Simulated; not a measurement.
# Mn2Bi2Li2, a composed functional: a self-consistent calculation at fixed positions

Program: an electronic-structure code (development build), plane waves with its own PAW datasets. The cell is a known structure type with other elements put in, at an estimated volume. It was generated, and needn't be a real material.

## Input

Lengths are in Å, energies in eV and positions fractional. Keys for the starting density, mixing and convergence are left out.

```yaml
crystal:
  lattice:
    - [4.56114395, 0.0, 0.0]
    - [0.0, 4.56114395, 0.0]
    - [0.0, 0.0, 6.57409494]
  atoms:
    - { symbol: Mn, position: [0.0, 0.0, 0.0] }
    - { symbol: Mn, position: [0.5, 0.5, 0.0] }
    - { symbol: Bi, position: [0.0, 0.5, 0.7638] }
    - { symbol: Bi, position: [0.5, 0.0, 0.2362] }
    - { symbol: Li, position: [0.0, 0.0, 0.5] }
    - { symbol: Li, position: [0.5, 0.5, 0.5] }
kpoints:
  mp_grid: { grid: [4, 4, 3], shift: [0.0, 0.0, 0.5] }
magnetization:
  spin_polarized: false
scf:
  occupations: { method: cold, width: 0.0438 }
  lower_state_search: "off"
hamiltonian:
  pseudopotentials: { kind: paw }
  xc: { exchange: { b88: 0.36, pbe: 0.64 }, correlation: vwn5 }
basis:
  ecutwfc: 420
```

## Result

- Free energy: -33292.3692 eV per cell, -5548.7282 eV per atom (its zero depends on the PAW datasets)
- Energy extrapolated to zero smearing: -33292.3707 eV per cell
- Valence electrons: 66
- k-points at the start of the run: 12
- Spin: not polarised

Electrons near each atom are the smooth valence density's integral over a sphere (radii in Å: Mn 1.40, Bi 1.40, Li 1.40). The spheres may overlap, only waves up to 11 Å⁻¹ are summed, and the values aren't ionic charges.

| Atom | Electrons |
|---|---|
| Mn 1 | 14.22 |
| Mn 2 | 14.22 |
| Bi 3 | 13.08 |
| Bi 4 | 13.08 |
| Li 5 | 2.59 |
| Li 6 | 2.59 |

Long-wave Fourier components of the smooth valence density, as its integral over the cell times exp(-iG·r), in electrons:

| h k l | d, Å | Re | Im |
|---|---|---|---|
| 0 0 1 | 6.574 | 24.7 | 0.00 |
| 0 1 1 | 3.748 | 0.00 | -19.4 |
| 0 1 -1 | 3.748 | 0.00 | 19.4 |
| 1 0 1 | 3.748 | 0.00 | 19.4 |
| 1 0 -1 | 3.748 | 0.00 | -19.4 |
| 0 0 2 | 3.287 | 8.51 | 0.00 |
| 1 1 0 | 3.225 | 8.43 | 0.00 |
| 1 -1 0 | 3.225 | 8.43 | 0.00 |
| 1 1 1 | 2.896 | 15.5 | 0.00 |
| 1 1 -1 | 2.896 | 15.5 | 0.00 |
| 1 -1 1 | 2.896 | 15.5 | 0.00 |
| 1 -1 -1 | 2.896 | 15.5 | 0.00 |
| 0 1 2 | 2.667 | 0.00 | -2.29 |
| 0 1 -2 | 2.667 | 0.00 | 2.29 |

This state isn't known to be the ground state.
